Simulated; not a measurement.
# Na3F3LiBiP, a composed functional: a self-consistent calculation at fixed positions

Program: an electronic-structure code (development build), plane waves with its own PAW datasets. The cell is a stack of two films. It was generated, and needn't be a real material.

## Input

Lengths are in Å, energies in eV and positions fractional. Keys for the starting density, mixing and convergence are left out.

```yaml
crystal:
  lattice:
    - [3.897849, 0.001391, 0.004744]
    - [1.950129, 3.368816, -0.001522]
    - [0.013396, -0.012697, 10.929218]
  atoms:
    - { symbol: Na, position: [0.208386, 0.473846, 0.053504] }
    - { symbol: Na, position: [0.595717, 0.756697, 0.191421] }
    - { symbol: Na, position: [0.938294, 0.036539, 0.3847] }
    - { symbol: F, position: [0.858513, 0.100046, 0.136258] }
    - { symbol: F, position: [0.206504, 0.388189, 0.296403] }
    - { symbol: F, position: [0.612131, 0.739766, 0.472414] }
    - { symbol: Li, position: [0.021752, 0.770126, 0.656087] }
    - { symbol: Bi, position: [0.671697, 0.466358, 0.892454] }
    - { symbol: P, position: [0.283207, 0.157535, 0.755502] }
kpoints:
  mp_grid: { grid: [5, 5, 2], shift: [0.5, 0.5, 0.0] }
magnetization:
  spin_polarized: false
scf:
  occupations: { method: fermi_dirac }
  lower_state_search: "off"
hamiltonian:
  pseudopotentials: { kind: paw }
  xc: { exchange: r2scan, correlation: pbesol }
basis:
  ecutwfc: 500
```

## Result

- Free energy: -20303.4359 eV per cell, -2255.9373 eV per atom (its zero depends on the PAW datasets)
- Energy extrapolated to zero smearing: -20303.3973 eV per cell
- Valence electrons: 71
- k-points at the start of the run: 26
- Spin: not polarised

Electrons near each atom are the smooth valence density's integral over a sphere (radii in Å: Na 1.40, F 0.96, Li 1.40, Bi 1.40, P 1.39). The spheres may overlap, only waves up to 11 Å⁻¹ are summed, and the values aren't ionic charges.

| Atom | Electrons |
|---|---|
| Na 1 | 8.56 |
| Na 2 | 8.41 |
| Na 3 | 8.29 |
| F 4 | 6.76 |
| F 5 | 6.74 |
| F 6 | 6.70 |
| Li 7 | 2.66 |
| Bi 8 | 12.96 |
| P 9 | 4.56 |

Long-wave Fourier components of the smooth valence density, as its integral over the cell times exp(-iG·r), in electrons:

| h k l | d, Å | Re | Im |
|---|---|---|---|
| 0 0 1 | 10.929 | 10.0 | -14.0 |
| 0 0 2 | 5.465 | -0.90 | 6.93 |
| 0 0 3 | 3.643 | -6.66 | -4.75 |
| 1 1 0 | 3.375 | 1.12 | -3.76 |
| 1 0 0 | 3.373 | 0.55 | 7.90 |
| 0 1 0 | 3.368 | -7.13 | 0.99 |
| 1 0 1 | 3.226 | -3.51 | -4.35 |
| 1 1 1 | 3.225 | 7.66 | 4.89 |
| 1 1 -1 | 3.224 | -1.17 | -1.43 |
| 0 1 -1 | 3.221 | -14.2 | -1.17 |
| 1 0 -1 | 3.220 | -2.48 | 4.45 |
| 0 1 1 | 3.217 | -12.0 | -12.2 |
| 1 0 2 | 2.874 | -5.41 | 2.50 |
| 1 1 2 | 2.873 | 11.5 | 6.56 |

This state isn't known to be the ground state.
